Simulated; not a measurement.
# Se2MoCu, PBE: a self-consistent calculation at fixed positions

Program: an electronic-structure code (development build), plane waves with its own PAW datasets. The cell is a known structure type with other elements put in, at an estimated volume. It was generated, and needn't be a real material.

## Input

Lengths are in Å, energies in eV and positions fractional. Keys for the starting density, mixing and convergence are left out.

```yaml
crystal:
  lattice:
    - [3.74928962, 0.0, 0.0]
    - [-1.87464481, 3.24698061, 0.0]
    - [-1.87464481, 1.08232653, 6.58539872]
  atoms:
    - { symbol: Se, position: [0.261, 0.739, 0.783] }
    - { symbol: Mo, position: [0.0, 0.0, 0.0] }
    - { symbol: Cu, position: [0.144, 0.856, 0.432] }
    - { symbol: Se, position: [0.739, 0.261, 0.217] }
kpoints:
  mp_grid: { grid: [6, 6, 3], shift: [0.5, 0.5, 0.5] }
magnetization:
  spin_polarized: false
scf:
  occupations: { method: fermi_dirac }
  lower_state_search: "off"
hamiltonian:
  pseudopotentials: { kind: paw }
  xc: pbe
basis:
  ecutwfc: 420
```

## Result

- Free energy: -22519.6172 eV per cell, -5629.9043 eV per atom (its zero depends on the PAW datasets)
- Energy extrapolated to zero smearing: -22519.5463 eV per cell
- Valence electrons: 65
- k-points at the start of the run: 33
- Spin: not polarised

Electrons near each atom are the smooth valence density's integral over a sphere (radii in Å: Se 1.40, Mo 1.40, Cu 1.40). The spheres may overlap, only waves up to 11 Å⁻¹ are summed, and the values aren't ionic charges.

| Atom | Electrons |
|---|---|
| Se 1 | 15.20 |
| Mo 2 | 12.62 |
| Cu 3 | 18.50 |
| Se 4 | 15.26 |

Long-wave Fourier components of the smooth valence density, as its integral over the cell times exp(-iG·r), in electrons:

| h k l | d, Å | Re | Im |
|---|---|---|---|
| 0 0 1 | 6.585 | 1.93 | -7.35 |
| 0 0 2 | 3.293 | -2.74 | 11.4 |
| 0 1 0 | 3.204 | 15.9 | 11.8 |
| 1 0 0 | 3.204 | 15.9 | -11.8 |
| 1 -1 -1 | 3.204 | 15.9 | 11.8 |
| 0 1 1 | 3.085 | -17.5 | -14.3 |
| 1 0 -1 | 3.085 | -17.5 | 14.3 |
| 1 -1 0 | 3.085 | -17.5 | -14.3 |
| 0 1 -1 | 2.713 | 14.0 | -6.36 |
| 1 0 1 | 2.713 | 14.0 | 6.36 |
| 1 -1 -2 | 2.713 | 14.0 | -6.36 |
| 0 1 2 | 2.509 | -2.74 | 13.0 |
| 1 0 -2 | 2.509 | -2.74 | -13.0 |
| 1 -1 1 | 2.509 | -2.74 | 13.0 |

This state isn't known to be the ground state.
